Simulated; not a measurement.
# Pt6Se8Cs4, r2SCAN: a self-consistent calculation at fixed positions

Program: an electronic-structure code (development build), plane waves with its own PAW datasets. The cell is a slab in vacuum. It was generated, and needn't be a real material.

## Input

Lengths are in Å, energies in eV and positions fractional. Keys for the starting density, mixing and convergence are left out.

```yaml
crystal:
  lattice:
    - [7.858556, 0.0, 0.0]
    - [1.125834, -6.178683, 0.0]
    - [0.0, 0.0, 22.189999]
  atoms:
    - { symbol: Pt, position: [0.217409, 0.342208, 0.188152] }
    - { symbol: Pt, position: [0.474421, 0.779328, 0.439145] }
    - { symbol: Se, position: [0.37757, 0.552502, 0.133878] }
    - { symbol: Se, position: [0.648709, 0.005507, 0.371713] }
    - { symbol: Se, position: [0.782109, 0.691969, 0.021182] }
    - { symbol: Se, position: [0.061443, 0.167228, 0.273086] }
    - { symbol: Se, position: [0.983637, 0.702254, 0.185178] }
    - { symbol: Se, position: [0.234261, 0.092324, 0.417289] }
    - { symbol: Se, position: [0.486533, 0.063065, 0.203391] }
    - { symbol: Se, position: [0.761642, 0.469966, 0.45226] }
    - { symbol: Pt, position: [0.233671, 0.858204, 0.204653] }
    - { symbol: Pt, position: [0.487901, 0.326267, 0.431713] }
    - { symbol: Pt, position: [0.098326, 0.687927, 0.074587] }
    - { symbol: Pt, position: [0.348365, 0.090892, 0.332476] }
    - { symbol: Cs, position: [0.833995, 0.1906, 0.119997] }
    - { symbol: Cs, position: [0.118882, 0.627371, 0.354618] }
    - { symbol: Cs, position: [0.361632, 0.102344, 0.047471] }
    - { symbol: Cs, position: [0.657774, 0.492328, 0.276679] }
kpoints:
  mp_grid: { grid: [3, 3, 1], shift: [0.0, 0.5, 0.0] }
magnetization:
  spin_polarized: false
scf:
  occupations: { method: methfessel_paxton, width: 0.0198 }
  lower_state_search: "off"
hamiltonian:
  pseudopotentials: { kind: paw }
  xc: r2scan
basis:
  ecutwfc: 500
```

## Result

- Free energy: -141794.9084 eV per cell, -7877.4949 eV per atom (its zero depends on the PAW datasets)
- Energy extrapolated to zero smearing: -141794.9074 eV per cell
- Valence electrons: 272
- k-points at the start of the run: 5
- Spin: not polarised

Electrons near each atom are the smooth valence density's integral over a sphere (radii in Å: Pt 1.40, Se 1.40, Cs 1.40). The spheres may overlap, only waves up to 11 Å⁻¹ are summed, and the values aren't ionic charges.

| Atom | Electrons |
|---|---|
| Pt 1 | 17.08 |
| Pt 2 | 16.79 |
| Se 3 | 15.20 |
| Se 4 | 14.99 |
| Se 5 | 14.78 |
| Se 6 | 15.05 |
| Se 7 | 15.07 |
| Se 8 | 15.55 |
| Se 9 | 15.04 |
| Se 10 | 14.84 |
| Pt 11 | 17.00 |
| Pt 12 | 16.83 |
| Pt 13 | 16.78 |
| Pt 14 | 17.31 |
| Cs 15 | 6.69 |
| Cs 16 | 6.70 |
| Cs 17 | 6.68 |
| Cs 18 | 6.69 |

Long-wave Fourier components of the smooth valence density, as its integral over the cell times exp(-iG·r), in electrons:

| h k l | d, Å | Re | Im |
|---|---|---|---|
| 0 0 1 | 22.190 | -11.0 | -179 |
| 0 0 2 | 11.095 | -9.21 | 4.95 |
| 1 0 0 | 7.731 | -23.7 | -46.6 |
| 0 0 3 | 7.397 | -25.5 | -59.9 |
| 1 0 1 | 7.301 | -5.45 | 0.38 |
| 1 0 -1 | 7.301 | 92.2 | -17.4 |
| 1 0 2 | 6.343 | -38.2 | 1.91 |
| 1 0 -2 | 6.343 | 0.46 | 77.2 |
| 0 1 0 | 6.179 | 10.2 | 3.91 |
| 0 1 1 | 5.952 | -25.7 | 16.3 |
| 0 1 -1 | 5.952 | -9.62 | 53.6 |
| 0 0 4 | 5.548 | -12.3 | 57.5 |
| 0 1 2 | 5.398 | 2.89 | 53.0 |
| 0 1 -2 | 5.398 | -58.3 | -7.64 |

This state isn't known to be the ground state.
